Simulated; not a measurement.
# CrTlS2, a composed functional: a self-consistent calculation at fixed positions

Program: an electronic-structure code (development build), plane waves with its own PAW datasets. The cell is a known structure type with other elements put in, at an estimated volume. It was generated, and needn't be a real material.

## Input

Lengths are in Å, energies in eV and positions fractional. Keys for the starting density, mixing and convergence are left out.

```yaml
crystal:
  lattice:
    - [1.74788897, 3.02742939, 0.0]
    - [-1.74788897, 3.02742939, 0.0]
    - [0.0, 0.0, 6.53120441]
  atoms:
    - { symbol: Cr, position: [0.0, 0.0, 0.0], spin: 3.0 }
    - { symbol: Tl, position: [0.0, 0.0, 0.5] }
    - { symbol: S, position: [0.3333, 0.3334, 0.245] }
    - { symbol: S, position: [0.6667, 0.6666, 0.755] }
kpoints:
  mp_grid: { grid: [4, 4, 2], shift: [0, 0, 0] }
magnetization:
  spin_polarized: true
scf:
  occupations: { method: fermi_dirac }
hamiltonian:
  pseudopotentials: { kind: paw }
  xc:
    exchange: pbe
    correlation: pbe
    exx: { coeff: 0.107, omega: 0.32 }
basis:
  ecutwfc: 420
```

## Result

The hybrid ran on the mesh above. Its free energy and density were then corrected to a 6×6×3 mesh, by adding the change that a PBE run showed between the two meshes.

- Free energy: -16627.2563 eV per cell, -4156.8141 eV per atom (its zero depends on the PAW datasets)
- Valence electrons: 39
- k-points at the start of the run: 14
- Spin: collinear
- Total spin moment of the cell: about 3.8 μB

Electrons near each atom are the smooth valence density's integral over a sphere (radii in Å: Cr 1.40, Tl 1.40, S 1.32). The spheres may overlap, only waves up to 11 Å⁻¹ are summed, and the values aren't ionic charges. The spin moments are the program's own, from other spheres that don't overlap.

| Atom | Electrons | Spin moment, μB |
|---|---|---|
| Cr 1 | 13.06 | 3.35 |
| Tl 2 | 11.54 | 0.01 |
| S 3 | 5.50 | -0.07 |
| S 4 | 5.50 | -0.07 |

Long-wave Fourier components of the smooth valence density, as its integral over the cell times exp(-iG·r), in electrons:

| h k l | d, Å | Re | Im |
|---|---|---|---|
| 0 0 1 | 6.531 | 1.84 | 0.00 |
| 0 0 2 | 3.266 | 11.3 | 0.00 |
| 0 1 0 | 3.027 | 13.7 | 0.00 |
| 1 1 0 | 3.027 | 13.7 | 0.00 |
| 1 0 0 | 3.027 | 13.7 | 0.00 |
| 0 1 1 | 2.747 | -1.39 | 0.00 |
| 0 1 -1 | 2.747 | 6.34 | 0.00 |
| 1 1 1 | 2.747 | 6.35 | 0.00 |
| 1 1 -1 | 2.747 | -1.39 | 0.00 |
| 1 0 1 | 2.747 | -1.39 | 0.00 |
| 1 0 -1 | 2.747 | 6.35 | 0.00 |
| 0 1 2 | 2.220 | 13.2 | 0.00 |
| 0 1 -2 | 2.220 | 13.4 | 0.00 |
| 1 1 2 | 2.220 | 13.4 | 0.00 |

This state isn't known to be the ground state.
